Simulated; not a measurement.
# P6Sr6, PBE: a self-consistent calculation at fixed positions

Program: an electronic-structure code (development build), plane waves with its own PAW datasets. The cell is disordered. It was generated, and needn't be a real material.

## Input

Lengths are in Å, energies in eV and positions fractional. Keys for the starting density, mixing and convergence are left out.

```yaml
crystal:
  lattice:
    - [6.947864, -0.701615, -0.97897]
    - [-2.107514, 6.992124, 0.874306]
    - [-0.760429, 0.050532, 8.132404]
  atoms:
    - { symbol: P, position: [0.687738, 0.147997, 0.570034] }
    - { symbol: P, position: [0.818061, 0.967832, 0.403834] }
    - { symbol: P, position: [0.774231, 0.576426, 0.852298] }
    - { symbol: P, position: [0.742904, 0.226623, 0.189889] }
    - { symbol: P, position: [0.159292, 0.360731, 0.792997] }
    - { symbol: P, position: [0.475133, 0.278099, 0.944382] }
    - { symbol: Sr, position: [0.881972, 0.574885, 0.410019] }
    - { symbol: Sr, position: [0.268259, 0.039485, 0.250047] }
    - { symbol: Sr, position: [0.158271, 0.949423, 0.716683] }
    - { symbol: Sr, position: [0.771672, 0.971833, 0.937619] }
    - { symbol: Sr, position: [0.347494, 0.565381, 0.134557] }
    - { symbol: Sr, position: [0.443957, 0.690074, 0.572787] }
kpoints:
  mp_grid: { grid: [3, 3, 3], shift: [0.0, 0.5, 0.5] }
magnetization:
  spin_polarized: false
scf:
  occupations: { method: fermi_dirac }
  lower_state_search: "off"
hamiltonian:
  pseudopotentials: { kind: paw }
  xc: pbe
basis:
  ecutwfc: 420
```

## Result

- Free energy: -25802.2753 eV per cell, -2150.1896 eV per atom (its zero depends on the PAW datasets)
- Energy extrapolated to zero smearing: -25802.1403 eV per cell
- Valence electrons: 90
- k-points at the start of the run: 14
- Spin: not polarised

Electrons near each atom are the smooth valence density's integral over a sphere (radii in Å: P 1.39, Sr 1.40). The spheres may overlap, only waves up to 11 Å⁻¹ are summed, and the values aren't ionic charges.

| Atom | Electrons |
|---|---|
| P 1 | 4.20 |
| P 2 | 4.32 |
| P 3 | 4.18 |
| P 4 | 4.30 |
| P 5 | 4.22 |
| P 6 | 4.31 |
| Sr 7 | 8.05 |
| Sr 8 | 8.03 |
| Sr 9 | 8.03 |
| Sr 10 | 8.05 |
| Sr 11 | 7.99 |
| Sr 12 | 8.08 |

Long-wave Fourier components of the smooth valence density, as its integral over the cell times exp(-iG·r), in electrons:

| h k l | d, Å | Re | Im |
|---|---|---|---|
| 0 0 1 | 7.930 | -1.22 | 0.55 |
| 0 1 0 | 6.747 | 5.97 | 4.55 |
| 1 0 0 | 6.367 | -2.83 | 0.96 |
| 1 -1 0 | 5.844 | 2.58 | 1.21 |
| 1 0 -1 | 5.496 | -3.05 | -3.76 |
| 1 -1 -1 | 5.330 | 9.39 | -0.94 |
| 0 1 1 | 5.318 | -2.01 | -5.75 |
| 0 1 -1 | 4.976 | 3.28 | -11.4 |
| 1 0 1 | 4.563 | -3.81 | 0.64 |
| 1 -1 1 | 4.258 | 3.64 | 8.75 |
| 0 0 2 | 3.965 | -2.04 | 1.13 |
| 1 1 0 | 3.953 | 5.73 | 0.17 |
| 1 -1 -2 | 3.703 | -11.4 | 8.24 |
| 1 0 -2 | 3.692 | 9.14 | 4.24 |

This state isn't known to be the ground state.
